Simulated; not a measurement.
# NiO3Y, r2SCAN +U: a self-consistent calculation at fixed positions

Program: an electronic-structure code (development build), plane waves with its own PAW datasets. The cell is a known structure type with other elements put in, at an estimated volume. It was generated, and needn't be a real material.

## Input

Lengths are in Å, energies in eV and positions fractional. Keys for the starting density, mixing and convergence are left out.

```yaml
crystal:
  lattice:
    - [3.90684863, 0.0, 0.0]
    - [0.0, 3.90684863, 0.0]
    - [0.0, 0.0, 3.90684863]
  atoms:
    - { symbol: Ni, position: [0.0, 0.0, 0.0], spin: 3.0 }
    - { symbol: O, position: [0.5, 0.0, 0.0] }
    - { symbol: O, position: [0.0, 0.5, 0.0] }
    - { symbol: O, position: [0.0, 0.0, 0.5] }
    - { symbol: "Y", position: [0.5, 0.5, 0.5] }
kpoints:
  mp_grid: { grid: [5, 5, 5], shift: [0.5, 0.5, 0.5] }
magnetization:
  spin_polarized: true
scf:
  occupations: { method: fermi_dirac, width: 0.018 }
hamiltonian:
  pseudopotentials: { kind: paw }
  xc: r2scan
  hubbard:
    projectors: all-electron-ortho-atomic
    sites: [{ species: Ni, l: d, u_eff: 5.13 }]
basis:
  ecutwfc: 500
```

## Result

- Free energy: -11412.3692 eV per cell, -2282.4738 eV per atom (its zero depends on the PAW datasets)
- Energy extrapolated to zero smearing: -11412.3683 eV per cell
- Valence electrons: 47
- k-points at the start of the run: 10
- Spin: collinear
- Total spin moment of the cell: about 1.0 μB

Electrons near each atom are the smooth valence density's integral over a sphere (radii in Å: Ni 1.38, O 0.95, Y 1.40). The spheres may overlap, only waves up to 11 Å⁻¹ are summed, and the values aren't ionic charges. The spin moments are the program's own, from other spheres that don't overlap.

| Atom | Electrons | Spin moment, μB |
|---|---|---|
| Ni 1 | 18.31 | 1.40 |
| O 2 | 5.67 | -0.15 |
| O 3 | 5.67 | -0.15 |
| O 4 | 5.67 | -0.15 |
| Y 5 | 8.45 | 0.01 |

Eigenvalues of the Hubbard occupation matrices (spin up; spin down):

- Ni 1 3d: 0.89 0.89 1.00 1.00 1.00; 0.17 0.17 1.00 1.00 1.00

Long-wave Fourier components of the smooth valence density, as the integral over the cell of the density times exp(-iG·r), in electrons:

| h k l | d, Å | Re | Im |
|---|---|---|---|
| 0 0 1 | 3.907 | 13.4 | 0.00 |
| 0 1 0 | 3.907 | 13.4 | 0.00 |
| 1 0 0 | 3.907 | 13.4 | 0.00 |
| 0 1 1 | 2.763 | 13.2 | 0.00 |
| 0 1 -1 | 2.763 | 13.2 | 0.00 |
| 1 0 1 | 2.763 | 13.2 | 0.00 |
| 1 0 -1 | 2.763 | 13.2 | 0.00 |
| 1 1 0 | 2.763 | 13.2 | 0.00 |
| 1 -1 0 | 2.763 | 13.2 | 0.00 |
| 1 1 1 | 2.256 | -2.67 | 0.00 |
| 1 1 -1 | 2.256 | -2.67 | 0.00 |
| 1 -1 1 | 2.256 | -2.67 | 0.00 |
| 1 -1 -1 | 2.256 | -2.67 | 0.00 |
| 0 0 2 | 1.953 | 21.6 | 0.00 |

This state isn't known to be the ground state.
